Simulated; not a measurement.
# Pd2Mn2, r2SCAN with spin-orbit coupling: a self-consistent calculation at fixed positions

Program: an electronic-structure code (development build), plane waves with its own PAW datasets. The cell is a crystal's, with a point defect. It was generated, and needn't be a real material.

## Input

Lengths are in Å, energies in eV and positions fractional. Keys for the starting density, mixing and convergence are left out.

```yaml
crystal:
  lattice:
    - [3.24879, -0.011684, -3.226428]
    - [-0.00805, 3.202661, 0.003634]
    - [3.232037, -0.004416, 3.209675]
  atoms:
    - { symbol: Pd, position: [0.985017, 0.455196, 0.472405], spin: 1, spin_axis: [0.70954, -0.00255, -0.70466] }
    - { symbol: Mn, position: [0.547881, 0.528757, 0.956497], spin: 4.5, spin_axis: [0.70954, -0.00255, -0.70466] }
    - { symbol: Pd, position: [0.011626, 0.993217, 0.060056], spin: 1, spin_axis: [0.70954, -0.00255, -0.70466] }
    - { symbol: Mn, position: [0.503983, 0.041498, 0.511495], spin: 4.5, spin_axis: [0.70954, -0.00255, -0.70466] }
kpoints:
  mp_grid: { grid: [4, 6, 4], shift: [0.5, 0.0, 0.5] }
magnetization:
  noncollinear: true
  spin_orbit: true
scf:
  occupations: { method: fermi_dirac }
hamiltonian:
  pseudopotentials: { kind: paw_fr }
  xc: r2scan
basis:
  ecutwfc: 500
```

## Result

- Free energy: -21762.3443 eV per cell, -5440.5861 eV per atom (its zero depends on the PAW datasets)
- Energy extrapolated to zero smearing: -21762.2965 eV per cell
- Valence electrons: 66
- k-points at the start of the run: 96
- Spin: spinor wavefunctions
- Total spin moment of the cell: about (6.4, 0.0, -6.3) μB

Electrons near each atom are the smooth valence density's integral over a sphere (radii in Å: Pd 1.40, Mn 1.40). The spheres may overlap, only waves up to 11 Å⁻¹ are summed, and the values aren't ionic charges. The spin moments are the program's own, under a smooth weight round each atom that overlaps its neighbours', so an atom can show some of a neighbour's spin and they needn't add up to the total.

| Atom | Electrons | Spin moment (x, y, z), μB |
|---|---|---|
| Pd 1 | 17.40 | 0.20, 0.00, -0.20 |
| Mn 2 | 14.06 | 2.76, -0.01, -2.74 |
| Pd 3 | 17.38 | 0.19, 0.00, -0.19 |
| Mn 4 | 14.09 | 2.75, -0.01, -2.73 |

Long-wave Fourier components of the smooth valence density, as the integral over the cell of the density times exp(-iG·r), in electrons:

| h k l | d, Å | Re | Im |
|---|---|---|---|
| 1 0 0 | 4.579 | 5.04 | 4.36 |
| 0 0 1 | 4.555 | -1.25 | -3.68 |
| 1 0 1 | 3.240 | -0.83 | -9.42 |
| 1 0 -1 | 3.218 | 1.19 | 11.0 |
| 0 1 0 | 3.203 | 0.29 | -3.73 |
| 1 -1 0 | 2.631 | 0.31 | -2.62 |
| 0 1 -1 | 2.622 | 2.01 | 11.3 |
| 1 1 0 | 2.618 | 0.04 | -5.81 |
| 0 1 1 | 2.618 | 0.78 | 3.37 |
| 2 0 0 | 2.289 | 33.0 | -4.88 |
| 1 -1 1 | 2.284 | 33.4 | -1.63 |
| 0 0 2 | 2.277 | 30.4 | 0.13 |
| 1 -1 -1 | 2.273 | 32.6 | -1.51 |
| 1 1 1 | 2.272 | 31.7 | -3.59 |

A later search on this cell and these settings reached a state 97 meV per atom lower, so the state above isn't the ground state.
